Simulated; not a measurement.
# I4Sb2Se4Mn2Cu2, r2SCAN: a self-consistent calculation at fixed positions

Program: an electronic-structure code (development build), plane waves with its own PAW datasets. The cell is a stack of two films. It was generated, and needn't be a real material.

## Input

Lengths are in Å, energies in eV and positions fractional. Keys for the starting density, mixing and convergence are left out.

```yaml
crystal:
  lattice:
    - [6.934432, -0.009043, -0.009792]
    - [-0.572454, -3.992075, -0.008467]
    - [-0.019565, 0.031883, 13.835248]
  atoms:
    - { symbol: I, position: [0.804129, 0.05738, 0.529001] }
    - { symbol: I, position: [0.325345, 0.319483, 0.610997] }
    - { symbol: Sb, position: [0.614872, 0.921116, 0.122068] }
    - { symbol: Sb, position: [0.436108, 0.367936, 0.350189] }
    - { symbol: Se, position: [0.198595, 0.760986, 0.410978] }
    - { symbol: Se, position: [0.894572, 0.647843, 0.08651] }
    - { symbol: Se, position: [0.730328, 0.017551, 0.275053] }
    - { symbol: Se, position: [0.327981, 0.358431, 0.189791] }
    - { symbol: Mn, position: [0.048548, 0.631245, 0.217182] }
    - { symbol: Mn, position: [0.023782, 0.635622, 0.552011] }
    - { symbol: I, position: [0.850749, 0.1922, 0.77061] }
    - { symbol: I, position: [0.354357, 0.701216, 0.866701] }
    - { symbol: Cu, position: [0.226785, 0.152414, 0.777172] }
    - { symbol: Cu, position: [0.67232, 0.668298, 0.876564] }
kpoints:
  mp_grid: { grid: [3, 5, 2], shift: [0.5, 0.0, 0.0] }
magnetization:
  spin_polarized: false
scf:
  occupations: { method: fermi_dirac }
  lower_state_search: "off"
hamiltonian:
  pseudopotentials: { kind: paw }
  xc: r2scan
basis:
  ecutwfc: 500
```

## Result

- Free energy: -86088.5125 eV per cell, -6149.1795 eV per atom (its zero depends on the PAW datasets)
- Energy extrapolated to zero smearing: -86088.3376 eV per cell
- Valence electrons: 230
- k-points at the start of the run: 16
- Spin: not polarised

Electrons near each atom are the smooth valence density's integral over a sphere (radii in Å: I 1.40, Sb 1.40, Se 1.40, Mn 1.40, Cu 1.40). The spheres may overlap, only waves up to 11 Å⁻¹ are summed, and the values aren't ionic charges.

| Atom | Electrons |
|---|---|
| I 1 | 15.19 |
| I 2 | 15.17 |
| Sb 3 | 13.28 |
| Sb 4 | 13.14 |
| Se 5 | 15.14 |
| Se 6 | 15.35 |
| Se 7 | 15.23 |
| Se 8 | 15.27 |
| Mn 9 | 14.48 |
| Mn 10 | 14.44 |
| I 11 | 15.15 |
| I 12 | 15.33 |
| Cu 13 | 18.64 |
| Cu 14 | 18.52 |

Long-wave Fourier components of the smooth valence density, as its integral over the cell times exp(-iG·r), in electrons:

| h k l | d, Å | Re | Im |
|---|---|---|---|
| 0 0 1 | 13.835 | -4.69 | -4.04 |
| 0 0 2 | 6.918 | -32.6 | 2.69 |
| 1 0 0 | 6.865 | 4.37 | -6.79 |
| 1 0 -1 | 6.158 | -23.7 | 17.7 |
| 1 0 1 | 6.141 | -9.09 | 23.4 |
| 1 0 -2 | 4.881 | 1.51 | 38.8 |
| 1 0 2 | 4.864 | 16.0 | -10.3 |
| 0 0 3 | 4.612 | -56.8 | 10.8 |
| 0 1 0 | 3.993 | -7.48 | 12.0 |
| 0 1 -1 | 3.841 | -26.5 | 15.7 |
| 1 0 -3 | 3.834 | -3.40 | 6.41 |
| 0 1 1 | 3.832 | 9.35 | 29.7 |
| 1 0 3 | 3.822 | -19.6 | -15.7 |
| 1 -1 0 | 3.684 | 13.2 | 13.0 |

This state isn't known to be the ground state.
